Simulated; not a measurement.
# Se6Zr2S, LDA: a self-consistent calculation at fixed positions

Program: an electronic-structure code (development build), plane waves with its own PAW datasets. The cell is a crystal's, with a point defect. It was generated, and needn't be a real material.

## Input

Lengths are in Å, energies in eV and positions fractional. Keys for the starting density, mixing and convergence are left out.

```yaml
crystal:
  lattice:
    - [5.85306, -0.152849, -0.014685]
    - [-0.105897, 3.930744, -0.093235]
    - [-1.355297, -0.198151, 9.775258]
  atoms:
    - { symbol: Se, position: [0.765481, 0.240622, 0.560989] }
    - { symbol: Se, position: [0.244786, 0.732048, 0.453641] }
    - { symbol: Zr, position: [0.290794, 0.257941, 0.65436] }
    - { symbol: Zr, position: [0.709813, 0.751211, 0.345154] }
    - { symbol: Se, position: [0.448733, 0.243671, 0.183626] }
    - { symbol: Se, position: [0.555227, 0.723356, 0.833282] }
    - { symbol: Se, position: [0.869015, 0.25299, 0.159113] }
    - { symbol: Se, position: [0.128698, 0.738778, 0.835488] }
    - { symbol: S, position: [0.8348, 0.297855, 0.844143] }
kpoints:
  mp_grid: { grid: [3, 5, 2], shift: [0.5, 0.0, 0.5] }
magnetization:
  spin_polarized: false
scf:
  occupations: { method: fermi_dirac }
  lower_state_search: "off"
hamiltonian:
  pseudopotentials: { kind: paw }
  xc: lda
total_charge: -2
basis:
  ecutwfc: 420
```

## Result

- Free energy: -41311.3897 eV per cell, -4590.1544 eV per atom (its zero depends on the PAW datasets)
- Energy extrapolated to zero smearing: -41311.3239 eV per cell
- Valence electrons: 128
- k-points at the start of the run: 15
- Spin: not polarised

Electrons near each atom are the smooth valence density's integral over a sphere (radii in Å: Se 1.40, Zr 1.40, S 1.32). The spheres may overlap, only waves up to 11 Å⁻¹ are summed, and the values aren't ionic charges.

| Atom | Electrons |
|---|---|
| Se 1 | 15.09 |
| Se 2 | 15.11 |
| Zr 3 | 9.97 |
| Zr 4 | 9.91 |
| Se 5 | 15.04 |
| Se 6 | 15.16 |
| Se 7 | 14.99 |
| Se 8 | 15.17 |
| S 9 | 5.38 |

Long-wave Fourier components of the smooth valence density, as its integral over the cell times exp(-iG·r), in electrons:

| h k l | d, Å | Re | Im |
|---|---|---|---|
| 0 0 1 | 9.764 | -8.26 | 5.42 |
| 1 0 0 | 5.788 | -7.89 | 4.53 |
| 1 0 -1 | 5.320 | -10.9 | 0.33 |
| 0 0 2 | 4.882 | -14.9 | 3.35 |
| 1 0 1 | 4.696 | 10.8 | 6.55 |
| 1 0 -2 | 4.023 | -0.46 | -1.31 |
| 0 1 0 | 3.923 | -4.84 | -3.85 |
| 0 1 -1 | 3.702 | 18.6 | 1.87 |
| 0 1 1 | 3.582 | -20.7 | -4.64 |
| 1 0 2 | 3.496 | 16.7 | -2.02 |
| 1 -1 0 | 3.341 | -22.0 | 3.14 |
| 0 0 3 | 3.255 | -47.3 | 4.77 |
| 1 -1 -1 | 3.201 | 12.4 | 0.22 |
| 1 1 0 | 3.162 | 22.2 | -0.55 |

This state isn't known to be the ground state.
